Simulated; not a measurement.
# Ni2Au4, r2SCAN: a self-consistent calculation at fixed positions

Program: an electronic-structure code (development build), plane waves with its own PAW datasets. The cell is a known structure type with other elements put in, then strained and with its atoms displaced. It was generated, and needn't be a real material.

## Input

Lengths are in Å, energies in eV and positions fractional. Keys for the starting density, mixing and convergence are left out.

```yaml
crystal:
  lattice:
    - [5.378425, 0.148377, -0.034674]
    - [0.148377, 5.239297, -0.062547]
    - [-0.0237, -0.042752, 3.519734]
  atoms:
    - { symbol: Ni, position: [0.952828, 0.045851, 0.009843] }
    - { symbol: Ni, position: [0.458303, 0.514445, 0.486028] }
    - { symbol: Au, position: [0.292261, 0.308979, 0.973593] }
    - { symbol: Au, position: [0.195622, 0.812181, 0.539133] }
    - { symbol: Au, position: [0.688464, 0.708288, 0.052548] }
    - { symbol: Au, position: [0.828198, 0.170976, 0.503996] }
kpoints:
  mp_grid: { grid: [4, 4, 5], shift: [0.0, 0.0, 0.5] }
magnetization:
  spin_polarized: false
scf:
  occupations: { method: fermi_dirac }
  lower_state_search: "off"
hamiltonian:
  pseudopotentials: { kind: paw }
  xc: r2scan
basis:
  ecutwfc: 500
```

## Result

- Free energy: -64336.1214 eV per cell, -10722.6869 eV per atom (its zero depends on the PAW datasets)
- Energy extrapolated to zero smearing: -64336.0474 eV per cell
- Valence electrons: 112
- k-points at the start of the run: 42
- Spin: not polarised

Electrons near each atom are the smooth valence density's integral over a sphere (radii in Å: Ni 1.38, Au 1.40). The spheres may overlap, only waves up to 11 Å⁻¹ are summed, and the values aren't ionic charges.

| Atom | Electrons |
|---|---|
| Ni 1 | 19.83 |
| Ni 2 | 18.91 |
| Au 3 | 18.07 |
| Au 4 | 18.24 |
| Au 5 | 17.99 |
| Au 6 | 18.75 |

Long-wave Fourier components of the smooth valence density, as its integral over the cell times exp(-iG·r), in electrons:

| h k l | d, Å | Re | Im |
|---|---|---|---|
| 1 0 0 | 5.372 | 2.53 | -1.09 |
| 0 1 0 | 5.232 | 3.15 | -1.82 |
| 1 1 0 | 3.857 | 35.4 | 1.94 |
| 1 -1 0 | 3.648 | 35.5 | 18.6 |
| 0 0 1 | 3.519 | -0.40 | -0.74 |
| 1 0 -1 | 2.960 | 1.92 | 4.60 |
| 0 1 -1 | 2.952 | 6.68 | -7.21 |
| 1 0 1 | 2.927 | 17.2 | 9.24 |
| 0 1 1 | 2.889 | 12.5 | -3.44 |
| 2 0 0 | 2.686 | -8.70 | 13.7 |
| 1 1 -1 | 2.634 | -33.3 | -3.66 |
| 0 2 0 | 2.616 | -6.05 | -8.77 |
| 1 1 1 | 2.566 | -37.7 | 0.63 |
| 1 -1 1 | 2.543 | 32.8 | -2.24 |

This state isn't known to be the ground state.
